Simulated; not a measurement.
# CoN2C2S2, PBE with spin-orbit coupling: a self-consistent calculation at fixed positions

Program: an electronic-structure code (development build), plane waves with its own PAW datasets. The cell is strained, with displaced atoms. It was generated, and needn't be a real material.

## Input

Lengths are in Å, energies in eV and positions fractional. Keys for the starting density, mixing and convergence are left out.

```yaml
crystal:
  lattice:
    - [-0.001604, 3.66644, 0.005371]
    - [5.248424, -1.835514, 0.014455]
    - [1.69958, -0.00928, -5.848532]
  atoms:
    - { symbol: Co, position: [0.971004, 0.003173, 0.991901], spin: 3, spin_axis: [-0.00044, 1.0, 0.00146] }
    - { symbol: "N", position: [0.848214, 0.746728, 0.81194] }
    - { symbol: "N", position: [0.156723, 0.279618, 0.163732] }
    - { symbol: C, position: [0.750262, 0.524056, 0.791561] }
    - { symbol: C, position: [0.251216, 0.486543, 0.212723] }
    - { symbol: S, position: [0.615184, 0.262445, 0.736457] }
    - { symbol: S, position: [0.385686, 0.742427, 0.258567] }
kpoints:
  mp_grid: { grid: [5, 4, 3], shift: [0.0, 0.5, 0.5] }
magnetization:
  noncollinear: true
  spin_orbit: true
scf:
  occupations: { method: fermi_dirac }
hamiltonian:
  pseudopotentials: { kind: paw_fr }
  xc: pbe
total_charge: 2
basis:
  ecutwfc: 420
```

## Result

- Free energy: -8204.5909 eV per cell, -1172.0844 eV per atom (its zero depends on the PAW datasets)
- Energy extrapolated to zero smearing: -8204.5196 eV per cell
- Valence electrons: 45
- k-points at the start of the run: 60
- Spin: spinor wavefunctions
- Total spin moment of the cell: about (0.5, 0.4, -0.1) μB

Electrons near each atom are the smooth valence density's integral over a sphere (radii in Å: Co 1.39, N 1.02, C 1.06, S 1.32). The spheres may overlap, only waves up to 11 Å⁻¹ are summed, and the values aren't ionic charges. The spin moments are the program's own, under a smooth weight round each atom that overlaps its neighbours', so an atom can show some of a neighbour's spin and they needn't add up to the total.

| Atom | Electrons | Spin moment (x, y, z), μB |
|---|---|---|
| Co 1 | 16.34 | 0.50, 0.40, -0.13 |
| N 2 | 5.09 | 0.01, 0.01, -0.01 |
| N 3 | 5.09 | 0.00, 0.01, -0.01 |
| C 4 | 4.84 | 0.00, 0.00, 0.00 |
| C 5 | 5.00 | 0.00, 0.00, 0.00 |
| S 6 | 5.63 | -0.01, -0.01, 0.00 |
| S 7 | 5.76 | -0.01, -0.01, 0.00 |

Long-wave Fourier components of the smooth valence density, as its integral over the cell times exp(-iG·r), in electrons:

| h k l | d, Å | Re | Im |
|---|---|---|---|
| 0 0 1 | 5.854 | 20.3 | 1.04 |
| 0 1 0 | 5.044 | 7.23 | 0.00 |
| 0 1 1 | 4.481 | 12.4 | 0.61 |
| 1 -1 0 | 3.446 | 15.3 | 3.03 |
| 1 0 0 | 3.446 | 12.5 | 2.33 |
| 0 1 -1 | 3.387 | 12.4 | -1.71 |
| 1 -1 -1 | 3.104 | 2.66 | 1.77 |
| 1 0 1 | 3.096 | 1.37 | 2.79 |
| 0 0 2 | 2.927 | 0.00 | 0.63 |
| 0 1 2 | 2.903 | 10.8 | 0.48 |
| 1 0 -1 | 2.857 | 25.4 | 0.98 |
| 1 -1 1 | 2.851 | 25.3 | 4.06 |
| 0 2 1 | 2.590 | 11.4 | 0.09 |
| 0 2 0 | 2.522 | 5.86 | 0.28 |

This state isn't known to be the ground state.
